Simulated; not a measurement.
# Zr2F8Ni2, PBE: a self-consistent calculation at fixed positions

Program: an electronic-structure code (development build), plane waves with its own PAW datasets. The cell is a known structure type with other elements put in, then strained and with its atoms displaced. It was generated, and needn't be a real material.

## Input

Lengths are in Å, energies in eV and positions fractional. Keys for the starting density, mixing and convergence are left out.

```yaml
crystal:
  lattice:
    - [0.025185, 5.152447, -0.02539]
    - [5.114091, 0.025185, -0.013193]
    - [2.582113, 2.612824, -4.894257]
  atoms:
    - { symbol: Zr, position: [0.254057, 0.270761, 0.497676] }
    - { symbol: Zr, position: [0.789398, 0.737521, 0.492776] }
    - { symbol: F, position: [0.798542, 0.27704, 0.756474] }
    - { symbol: F, position: [0.327251, 0.462445, 0.751414] }
    - { symbol: F, position: [0.45877, 0.9541, 0.762644] }
    - { symbol: F, position: [0.912807, 0.764607, 0.776922] }
    - { symbol: F, position: [0.730572, 0.53996, 0.244837] }
    - { symbol: F, position: [0.21562, 0.732727, 0.237152] }
    - { symbol: F, position: [0.027535, 0.196005, 0.251813] }
    - { symbol: F, position: [0.56201, 0.014609, 0.252023] }
    - { symbol: Ni, position: [0.478506, 0.957726, 0.029315] }
    - { symbol: Ni, position: [0.967691, 0.484639, 0.997374] }
kpoints:
  mp_grid: { grid: [4, 4, 4], shift: [0.0, 0.5, 0.0] }
magnetization:
  spin_polarized: false
scf:
  occupations: { method: fermi_dirac }
  lower_state_search: "off"
hamiltonian:
  pseudopotentials: { kind: paw }
  xc: pbe
basis:
  ecutwfc: 420
```

## Result

- Free energy: -26510.0885 eV per cell, -2209.1740 eV per atom (its zero depends on the PAW datasets)
- Energy extrapolated to zero smearing: -26509.9529 eV per cell
- Valence electrons: 116
- k-points at the start of the run: 32
- Spin: not polarised

Electrons near each atom are the smooth valence density's integral over a sphere (radii in Å: Zr 1.40, F 0.96, Ni 1.38). The spheres may overlap, only waves up to 11 Å⁻¹ are summed, and the values aren't ionic charges.

| Atom | Electrons |
|---|---|
| Zr 1 | 9.99 |
| Zr 2 | 10.19 |
| F 3 | 6.79 |
| F 4 | 6.77 |
| F 5 | 6.84 |
| F 6 | 6.92 |
| F 7 | 6.92 |
| F 8 | 7.26 |
| F 9 | 6.81 |
| F 10 | 6.82 |
| Ni 11 | 21.29 |
| Ni 12 | 20.32 |

Long-wave Fourier components of the smooth valence density, as its integral over the cell times exp(-iG·r), in electrons:

| h k l | d, Å | Re | Im |
|---|---|---|---|
| 0 0 1 | 4.875 | 16.7 | -3.21 |
| 1 0 1 | 4.574 | -2.00 | 1.91 |
| 0 1 1 | 4.538 | 3.13 | -1.12 |
| 1 0 0 | 4.537 | 0.85 | 4.29 |
| 0 1 0 | 4.519 | -1.24 | 4.25 |
| 1 1 1 | 3.647 | -26.5 | -10.5 |
| 1 -1 0 | 3.612 | -26.1 | 0.26 |
| 1 1 2 | 2.935 | -38.5 | -3.71 |
| 1 -1 1 | 2.907 | -37.5 | 4.28 |
| 1 1 0 | 2.906 | -36.7 | -8.98 |
| 1 -1 -1 | 2.897 | -38.1 | -3.17 |
| 1 0 2 | 2.761 | 0.28 | 3.89 |
| 0 1 2 | 2.749 | -2.73 | -2.70 |
| 1 0 -1 | 2.737 | 0.00 | 1.04 |

This state isn't known to be the ground state.
